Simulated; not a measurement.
# SnLuZn2, PBE: a self-consistent calculation at fixed positions

Program: an electronic-structure code (development build), plane waves with its own PAW datasets. The cell is a known structure type with other elements put in, then strained and with its atoms displaced. It was generated, and needn't be a real material.

## Input

Lengths are in Å, energies in eV and positions fractional. Keys for the starting density, mixing and convergence are left out.

```yaml
crystal:
  lattice:
    - [-0.063158, 3.254941, 3.359201]
    - [3.37085, -0.01873, 3.314773]
    - [3.424094, 3.263758, -0.071974]
  atoms:
    - { symbol: Sn, position: [0.515187, 0.460519, 0.507109] }
    - { symbol: Lu, position: [0.037511, 0.968509, 0.995476] }
    - { symbol: Zn, position: [0.297503, 0.240046, 0.282896] }
    - { symbol: Zn, position: [0.81225, 0.714821, 0.755461] }
kpoints:
  mp_grid: { grid: [5, 5, 5], shift: [0.0, 0.0, 0.0] }
magnetization:
  spin_polarized: false
scf:
  occupations: { method: fermi_dirac }
  lower_state_search: "off"
hamiltonian:
  pseudopotentials: { kind: paw }
  xc: pbe
basis:
  ecutwfc: 420
```

## Result

- Free energy: -27394.8251 eV per cell, -6848.7063 eV per atom (its zero depends on the PAW datasets)
- Energy extrapolated to zero smearing: -27394.7923 eV per cell
- Valence electrons: 63
- k-points at the start of the run: 63
- Spin: not polarised

Electrons near each atom are the smooth valence density's integral over a sphere (radii in Å: Sn 1.40, Lu 1.40, Zn 1.40). The spheres may overlap, only waves up to 11 Å⁻¹ are summed, and the values aren't ionic charges.

| Atom | Electrons |
|---|---|
| Sn 1 | 12.35 |
| Lu 2 | 22.98 |
| Zn 3 | 11.43 |
| Zn 4 | 11.39 |

Long-wave Fourier components of the smooth valence density, as its integral over the cell times exp(-iG·r), in electrons:

| h k l | d, Å | Re | Im |
|---|---|---|---|
| 0 0 1 | 3.924 | 8.04 | 1.22 |
| 1 0 0 | 3.909 | 10.0 | -3.92 |
| 0 1 0 | 3.845 | 8.05 | 1.20 |
| 1 1 1 | 3.816 | 11.8 | -1.92 |
| 0 1 1 | 3.428 | 9.01 | 5.62 |
| 1 1 0 | 3.371 | 9.55 | 4.29 |
| 1 0 1 | 3.269 | 10.5 | 3.03 |
| 1 0 -1 | 2.446 | 35.4 | -7.51 |
| 1 -1 0 | 2.369 | 32.0 | -15.0 |
| 1 2 1 | 2.363 | 34.2 | 2.38 |
| 1 1 2 | 2.362 | 33.7 | -5.41 |
| 0 1 -1 | 2.357 | 34.3 | 8.03 |
| 2 1 1 | 2.337 | 31.5 | -12.3 |
| 1 -1 -1 | 2.074 | 3.87 | -3.22 |

This state isn't known to be the ground state.
